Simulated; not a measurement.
# Ga14Cs2, PBE: a self-consistent calculation at fixed positions

Program: an electronic-structure code (development build), plane waves with its own PAW datasets. The cell is strained, with displaced atoms. It was generated, and needn't be a real material.

## Input

Lengths are in Å, energies in eV and positions fractional. Keys for the starting density, mixing and convergence are left out.

```yaml
crystal:
  lattice:
    - [6.570925, 0.008307, -0.003402]
    - [-3.278268, 5.656045, 0.003123]
    - [-3.288039, 1.884981, 9.604091]
  atoms:
    - { symbol: Ga, position: [0.457972, 0.535037, 0.382888] }
    - { symbol: Ga, position: [0.545587, 0.464858, 0.624065] }
    - { symbol: Ga, position: [0.207761, 0.773015, 0.231703] }
    - { symbol: Ga, position: [0.219753, 0.20495, 0.229704] }
    - { symbol: Ga, position: [0.801916, 0.787563, 0.233278] }
    - { symbol: Ga, position: [0.767145, 0.211991, 0.770389] }
    - { symbol: Ga, position: [0.214046, 0.221735, 0.763662] }
    - { symbol: Ga, position: [0.777027, 0.802279, 0.767665] }
    - { symbol: Ga, position: [0.82138, 0.187558, 0.057647] }
    - { symbol: Ga, position: [0.817038, 0.573314, 0.048842] }
    - { symbol: Ga, position: [0.420091, 0.177437, 0.05035] }
    - { symbol: Ga, position: [0.182391, 0.810861, 0.947701] }
    - { symbol: Ga, position: [0.581025, 0.81545, 0.956567] }
    - { symbol: Ga, position: [0.192746, 0.430734, 0.953437] }
    - { symbol: Cs, position: [0.810193, 0.191532, 0.414681] }
    - { symbol: Cs, position: [0.196165, 0.810555, 0.583906] }
kpoints:
  mp_grid: { grid: [3, 3, 2], shift: [0.5, 0.5, 0.5] }
magnetization:
  spin_polarized: false
scf:
  occupations: { method: fermi_dirac }
  lower_state_search: "off"
hamiltonian:
  pseudopotentials: { kind: paw }
  xc: pbe
basis:
  ecutwfc: 420
```

## Result

- Free energy: -64304.9850 eV per cell, -4019.0616 eV per atom (its zero depends on the PAW datasets)
- Energy extrapolated to zero smearing: -64304.9293 eV per cell
- Valence electrons: 200
- k-points at the start of the run: 9
- Spin: not polarised

Electrons near each atom are the smooth valence density's integral over a sphere (radii in Å: Ga 1.40, Cs 1.40). The spheres may overlap, only waves up to 11 Å⁻¹ are summed, and the values aren't ionic charges.

| Atom | Electrons |
|---|---|
| Ga 1 | 12.11 |
| Ga 2 | 12.19 |
| Ga 3 | 12.03 |
| Ga 4 | 12.04 |
| Ga 5 | 12.03 |
| Ga 6 | 11.98 |
| Ga 7 | 11.96 |
| Ga 8 | 12.01 |
| Ga 9 | 12.29 |
| Ga 10 | 12.24 |
| Ga 11 | 12.22 |
| Ga 12 | 12.27 |
| Ga 13 | 12.26 |
| Ga 14 | 12.22 |
| Cs 15 | 6.76 |
| Cs 16 | 6.75 |

Long-wave Fourier components of the smooth valence density, as its integral over the cell times exp(-iG·r), in electrons:

| h k l | d, Å | Re | Im |
|---|---|---|---|
| 0 0 1 | 9.602 | 47.6 | -0.72 |
| 1 0 0 | 5.581 | -4.80 | -0.09 |
| 1 -1 -1 | 5.571 | -7.41 | -0.17 |
| 0 1 0 | 5.553 | -4.28 | 0.40 |
| 1 0 -1 | 5.293 | 23.2 | 3.35 |
| 1 -1 0 | 5.279 | 22.6 | -0.32 |
| 0 1 1 | 5.269 | 22.0 | 0.69 |
| 0 0 2 | 4.801 | -4.54 | -2.11 |
| 1 0 1 | 4.463 | 0.79 | -3.54 |
| 1 -1 -2 | 4.461 | -0.95 | 1.60 |
| 0 1 -1 | 4.449 | 1.26 | 0.36 |
| 1 0 -2 | 4.049 | -23.6 | -0.18 |
| 1 -1 1 | 4.041 | -24.6 | 0.49 |
| 0 1 2 | 4.039 | -26.3 | 0.89 |

This state isn't known to be the ground state.
